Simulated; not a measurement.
# Au2Sn2Cs2, PBEsol: a self-consistent calculation at fixed positions

Program: an electronic-structure code (development build), plane waves with its own PAW datasets. The cell is a known structure type with other elements put in, at an estimated volume. It was generated, and needn't be a real material.

## Input

Lengths are in Å, energies in eV and positions fractional. Keys for the starting density, mixing and convergence are left out.

```yaml
crystal:
  lattice:
    - [4.974691, 0.0, 0.0]
    - [-2.487346, 4.308212, 0.0]
    - [0.0, 0.0, 7.801437]
  atoms:
    - { symbol: Au, position: [0.6667, 0.3333, 0.30797] }
    - { symbol: Au, position: [0.3334, 0.6667, 0.80797] }
    - { symbol: Sn, position: [0.6667, 0.3333, 0.72] }
    - { symbol: Sn, position: [0.3334, 0.6667, 0.22] }
    - { symbol: Cs, position: [0.0, 0.0, 0.0] }
    - { symbol: Cs, position: [0.0, 0.0, 0.5] }
kpoints:
  mp_grid: { grid: [4, 4, 3], shift: [0.0, 0.0, 0.0] }
magnetization:
  spin_polarized: false
scf:
  occupations: { method: fermi_dirac }
  lower_state_search: "off"
hamiltonian:
  pseudopotentials: { kind: paw }
  xc: pbesol
basis:
  ecutwfc: 420
```

## Result

- Free energy: -49084.4593 eV per cell, -8180.7432 eV per atom (its zero depends on the PAW datasets)
- Energy extrapolated to zero smearing: -49084.3543 eV per cell
- Valence electrons: 84
- k-points at the start of the run: 17
- Spin: not polarised

Electrons near each atom are the smooth valence density's integral over a sphere (radii in Å: Au 1.40, Sn 1.40, Cs 1.40). The spheres may overlap, only waves up to 11 Å⁻¹ are summed, and the values aren't ionic charges.

| Atom | Electrons |
|---|---|
| Au 1 | 17.81 |
| Au 2 | 17.81 |
| Sn 3 | 12.18 |
| Sn 4 | 12.18 |
| Cs 5 | 6.77 |
| Cs 6 | 6.77 |

Long-wave Fourier components of the smooth valence density, as its integral over the cell times exp(-iG·r), in electrons:

| h k l | d, Å | Re | Im |
|---|---|---|---|
| 0 1 0 | 4.308 | -15.2 | 0.00 |
| 1 0 0 | 4.308 | -15.2 | 0.01 |
| 1 -1 0 | 4.308 | -15.2 | 0.01 |
| 0 0 2 | 3.901 | -30.3 | 11.6 |
| 0 1 1 | 3.771 | -6.08 | 11.7 |
| 0 1 -1 | 3.771 | 6.08 | 11.7 |
| 1 0 1 | 3.771 | 6.08 | -11.7 |
| 1 0 -1 | 3.771 | -6.08 | -11.7 |
| 1 -1 1 | 3.771 | -6.08 | 11.7 |
| 1 -1 -1 | 3.771 | 6.08 | 11.7 |
| 0 1 2 | 2.892 | 21.2 | -4.63 |
| 0 1 -2 | 2.892 | 21.2 | 4.63 |
| 1 0 2 | 2.892 | 21.2 | -4.63 |
| 1 0 -2 | 2.892 | 21.2 | 4.62 |

This state isn't known to be the ground state.
